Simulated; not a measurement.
# Nb2Cr4, r2SCAN: a self-consistent calculation at fixed positions

Program: an electronic-structure code (development build), plane waves with its own PAW datasets. The cell is a slab in vacuum. It was generated, and needn't be a real material.

## Input

Lengths are in Å, energies in eV and positions fractional. Keys for the starting density, mixing and convergence are left out.

```yaml
crystal:
  lattice:
    - [4.922332, 0.0, 0.0]
    - [-2.559627, 4.434764, 0.0]
    - [0.0, 0.0, 19.55081896]
  atoms:
    - { symbol: Nb, position: [0.821937, 0.197252, 0.51002858] }
    - { symbol: Nb, position: [0.486559, 0.546666, 0.5652356] }
    - { symbol: Cr, position: [0.808086, 0.681431, 0.4347644] }
    - { symbol: Cr, position: [0.158011, 0.875487, 0.53860384] }
    - { symbol: Cr, position: [0.316209, 0.189426, 0.43583263] }
    - { symbol: Cr, position: [0.324598, 0.69813, 0.43822964] }
kpoints:
  mp_grid: { grid: [4, 4, 1], shift: [0.0, 0.5, 0.0] }
magnetization:
  spin_polarized: false
scf:
  occupations: { method: cold, width: 0.0219 }
  lower_state_search: "off"
hamiltonian:
  pseudopotentials: { kind: paw }
  xc: r2scan
efield:
  axis: 3
  dipole_correction: true
  amplitude: -0.022
basis:
  ecutwfc: 500
```

## Result

- Free energy: -22646.8911 eV per cell, -3774.4818 eV per atom (its zero depends on the PAW datasets)
- Energy extrapolated to zero smearing: -22646.8907 eV per cell
- Valence electrons: 82
- k-points at the start of the run: 8
- Spin: not polarised

Electrons near each atom are the smooth valence density's integral over a sphere (radii in Å: Nb 1.40, Cr 1.40). The spheres may overlap, only waves up to 11 Å⁻¹ are summed, and the values aren't ionic charges.

| Atom | Electrons |
|---|---|
| Nb 1 | 11.12 |
| Nb 2 | 11.08 |
| Cr 3 | 13.45 |
| Cr 4 | 13.38 |
| Cr 5 | 13.43 |
| Cr 6 | 13.48 |

Long-wave Fourier components of the smooth valence density, as its integral over the cell times exp(-iG·r), in electrons:

| h k l | d, Å | Re | Im |
|---|---|---|---|
| 0 0 1 | 19.551 | -76.1 | -6.99 |
| 0 0 2 | 9.775 | 60.1 | 12.2 |
| 0 0 3 | 6.517 | -38.1 | -14.5 |
| 0 0 4 | 4.888 | 15.0 | 13.3 |
| 0 1 0 | 4.435 | -1.80 | 12.5 |
| 1 -1 0 | 4.344 | 7.46 | -9.29 |
| 0 1 1 | 4.325 | 2.63 | -10.8 |
| 0 1 -1 | 4.325 | -0.60 | -11.5 |
| 1 0 0 | 4.263 | -4.42 | -11.8 |
| 1 -1 1 | 4.241 | -8.51 | 7.64 |
| 1 -1 -1 | 4.241 | -3.82 | 9.42 |
| 1 0 1 | 4.165 | 1.90 | 11.1 |
| 1 0 -1 | 4.165 | 5.03 | 10.4 |
| 0 1 2 | 4.039 | -1.72 | 6.77 |

This state isn't known to be the ground state.
